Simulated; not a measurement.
# Ge2AgISr, a composed functional: a self-consistent calculation at fixed positions

Program: an electronic-structure code (development build), plane waves with its own PAW datasets. The cell is a crystal's, with a point defect. It was generated, and needn't be a real material.

## Input

Lengths are in Å, energies in eV and positions fractional. Keys for the starting density, mixing and convergence are left out.

```yaml
crystal:
  lattice:
    - [-0.042275, 4.831886, 0.003739]
    - [4.830965, -0.042275, 0.046299]
    - [2.337902, 2.390247, -5.737055]
  atoms:
    - { symbol: Ge, position: [0.381408, 0.388773, 0.255768] }
    - { symbol: Ge, position: [0.632192, 0.645982, 0.772878] }
    - { symbol: Ag, position: [0.747805, 0.223984, 0.524429] }
    - { symbol: I, position: [0.266757, 0.769025, 0.46095] }
    - { symbol: Sr, position: [0.997188, 0.964581, 0.011054] }
kpoints:
  mp_grid: { grid: [4, 4, 3], shift: [0.0, 0.5, 0.0] }
magnetization:
  spin_polarized: false
scf:
  occupations: { method: gaussian, width: 0.0194 }
  lower_state_search: "off"
hamiltonian:
  pseudopotentials: { kind: paw }
  xc: { exchange: r2scan, correlation: pbesol }
basis:
  ecutwfc: 500
```

## Result

- Free energy: -27327.6961 eV per cell, -5465.5392 eV per atom (its zero depends on the PAW datasets)
- Energy extrapolated to zero smearing: -27327.6959 eV per cell
- Valence electrons: 74
- k-points at the start of the run: 24
- Spin: not polarised

Electrons near each atom are the smooth valence density's integral over a sphere (radii in Å: Ge 1.40, Ag 1.40, I 1.40, Sr 1.40). The spheres may overlap, only waves up to 11 Å⁻¹ are summed, and the values aren't ionic charges.

| Atom | Electrons |
|---|---|
| Ge 1 | 12.88 |
| Ge 2 | 12.78 |
| Ag 3 | 18.03 |
| I 4 | 15.20 |
| Sr 5 | 7.93 |

Long-wave Fourier components of the smooth valence density, as its integral over the cell times exp(-iG·r), in electrons:

| h k l | d, Å | Re | Im |
|---|---|---|---|
| 0 0 1 | 5.761 | -21.7 | -1.55 |
| 0 1 0 | 4.485 | -5.52 | 0.75 |
| 1 0 0 | 4.458 | -11.5 | 3.57 |
| 1 0 1 | 4.453 | -14.7 | -0.67 |
| 0 1 1 | 4.424 | -9.38 | 7.19 |
| 1 -1 0 | 3.446 | 0.96 | 2.21 |
| 1 1 1 | 3.386 | 0.18 | -4.61 |
| 0 1 -1 | 3.035 | 10.1 | 3.65 |
| 1 0 -1 | 3.009 | 23.2 | -1.85 |
| 1 0 2 | 3.004 | 23.8 | -0.54 |
| 0 1 2 | 2.978 | 10.3 | -5.90 |
| 1 -1 1 | 2.974 | 26.7 | -2.44 |
| 1 -1 -1 | 2.941 | 28.0 | -2.61 |
| 1 1 0 | 2.938 | 25.8 | 1.13 |

This state isn't known to be the ground state.
